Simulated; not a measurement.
# K2SnCl6, PBE: a self-consistent calculation at fixed positions

Program: an electronic-structure code (development build), plane waves with its own PAW datasets. The cell matches entry 1010077 of the Crystallography Open Database, at 1.002 times its volume per atom.

## Input

Lengths are in Å, energies in eV and positions fractional. Keys for the starting density, mixing and convergence are left out.

```yaml
crystal:
  lattice:
    - [0.0, 4.983807, 4.983807]
    - [4.983807, 0.0, 4.983807]
    - [4.983807, 4.983807, 0.0]
  atoms:
    - { symbol: K, position: [0.25, 0.25, 0.25] }
    - { symbol: K, position: [0.75, 0.75, 0.75] }
    - { symbol: Sn, position: [0.0, 0.0, 0.0] }
    - { symbol: Cl, position: [0.755, 0.245, 0.245] }
    - { symbol: Cl, position: [0.245, 0.755, 0.245] }
    - { symbol: Cl, position: [0.245, 0.755, 0.755] }
    - { symbol: Cl, position: [0.755, 0.245, 0.755] }
    - { symbol: Cl, position: [0.245, 0.245, 0.755] }
    - { symbol: Cl, position: [0.755, 0.755, 0.245] }
kpoints:
  mp_grid: { grid: [3, 3, 3], shift: [0.0, 0.0, 0.0] }
magnetization:
  spin_polarized: false
scf:
  occupations: { method: fermi_dirac, width: 0.016 }
  lower_state_search: "off"
hamiltonian:
  pseudopotentials: { kind: paw }
  xc: pbe
basis:
  ecutwfc: 420
```

## Result

- Free energy: -15589.8250 eV per cell, -1732.2028 eV per atom (its zero depends on the PAW datasets)
- Energy extrapolated to zero smearing: -15589.8250 eV per cell
- Valence electrons: 74
- k-points at the start of the run: 4
- Spin: not polarised

Electrons near each atom are the smooth valence density's integral over a sphere (radii in Å: K 1.40, Sn 1.40, Cl 1.28). The spheres may overlap, only waves up to 11 Å⁻¹ are summed, and the values aren't ionic charges.

| Atom | Electrons |
|---|---|
| K 1 | 7.78 |
| K 2 | 7.78 |
| Sn 3 | 12.30 |
| Cl 4 | 6.23 |
| Cl 5 | 6.23 |
| Cl 6 | 6.23 |
| Cl 7 | 6.23 |
| Cl 8 | 6.23 |
| Cl 9 | 6.23 |

Long-wave Fourier components of the smooth valence density, as its integral over the cell times exp(-iG·r), in electrons:

| h k l | d, Å | Re | Im |
|---|---|---|---|
| 0 0 1 | 5.755 | 12.7 | 0.00 |
| 0 1 0 | 5.755 | 12.7 | 0.00 |
| 1 0 0 | 5.755 | 12.7 | 0.00 |
| 1 1 1 | 5.755 | 12.7 | 0.00 |
| 0 1 1 | 4.984 | 8.10 | 0.00 |
| 1 0 1 | 4.984 | 8.10 | 0.00 |
| 1 1 0 | 4.984 | 8.10 | 0.00 |
| 0 1 -1 | 3.524 | 11.8 | 0.00 |
| 1 0 -1 | 3.524 | 11.8 | 0.00 |
| 1 1 2 | 3.524 | 11.8 | 0.00 |
| 1 2 1 | 3.524 | 11.8 | 0.00 |
| 1 -1 0 | 3.524 | 11.8 | 0.00 |
| 2 1 1 | 3.524 | 11.8 | 0.00 |
| 0 1 2 | 3.005 | 7.82 | 0.00 |

This state isn't known to be the ground state.
